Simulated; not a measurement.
# Sr3As3Ce3, PBE: a self-consistent calculation at fixed positions

Program: an electronic-structure code (development build), plane waves with its own PAW datasets. The cell is a known structure type with other elements put in, then strained and with its atoms displaced. It was generated, and needn't be a real material.

## Input

Lengths are in Å, energies in eV and positions fractional. Keys for the starting density, mixing and convergence are left out.

```yaml
crystal:
  lattice:
    - [3.970117, 7.219444, -0.16117]
    - [-3.868252, 7.160632, -0.098017]
    - [-0.036985, -0.087637, 4.851868]
  atoms:
    - { symbol: Sr, position: [0.577206, 0.39508, 0.456944] }
    - { symbol: Sr, position: [0.439079, 0.999923, 0.495103] }
    - { symbol: Sr, position: [0.970186, 0.608275, 0.503176] }
    - { symbol: As, position: [0.00648, 0.014355, 0.519324] }
    - { symbol: As, position: [0.303323, 0.348647, 0.054744] }
    - { symbol: As, position: [0.712893, 0.638248, 0.999247] }
    - { symbol: Ce, position: [0.238024, 0.771699, 0.944568] }
    - { symbol: Ce, position: [0.744044, 0.017502, 0.018729] }
    - { symbol: Ce, position: [0.003987, 0.265734, 0.035569] }
kpoints:
  mp_grid: { grid: [3, 3, 4], shift: [0.0, 0.5, 0.0] }
magnetization:
  spin_polarized: false
scf:
  occupations: { method: fermi_dirac }
  lower_state_search: "off"
hamiltonian:
  pseudopotentials: { kind: paw }
  xc: pbe
basis:
  ecutwfc: 420
```

## Result

- Free energy: -44933.1886 eV per cell, -4992.5765 eV per atom (its zero depends on the PAW datasets)
- Energy extrapolated to zero smearing: -44932.7225 eV per cell
- Valence electrons: 111
- k-points at the start of the run: 19
- Spin: not polarised

Electrons near each atom are the smooth valence density's integral over a sphere (radii in Å: Sr 1.40, As 1.40, Ce 1.40). The spheres may overlap, only waves up to 11 Å⁻¹ are summed, and the values aren't ionic charges.

| Atom | Electrons |
|---|---|
| Sr 1 | 8.09 |
| Sr 2 | 8.06 |
| Sr 3 | 8.10 |
| As 4 | 14.10 |
| As 5 | 14.08 |
| As 6 | 14.13 |
| Ce 7 | 9.41 |
| Ce 8 | 9.41 |
| Ce 9 | 9.48 |

Long-wave Fourier components of the smooth valence density, as its integral over the cell times exp(-iG·r), in electrons:

| h k l | d, Å | Re | Im |
|---|---|---|---|
| 1 1 0 | 7.186 | -0.03 | 0.11 |
| 1 0 0 | 6.922 | 9.40 | 1.97 |
| 0 1 0 | 6.840 | 2.20 | -2.95 |
| 0 0 1 | 4.849 | 14.6 | -4.66 |
| 2 1 0 | 4.114 | 19.1 | -8.87 |
| 1 1 -1 | 4.088 | -17.1 | -5.56 |
| 1 2 0 | 4.062 | 24.0 | 0.50 |
| 1 0 -1 | 4.030 | -6.35 | -3.18 |
| 0 1 -1 | 3.963 | -7.64 | -4.67 |
| 1 1 1 | 3.954 | -10.8 | 3.75 |
| 0 1 1 | 3.949 | -23.8 | 4.14 |
| 1 -1 0 | 3.918 | 18.6 | -2.11 |
| 1 0 1 | 3.915 | -6.59 | 3.28 |
| 2 2 0 | 3.593 | 10.4 | -0.08 |

This state isn't known to be the ground state.
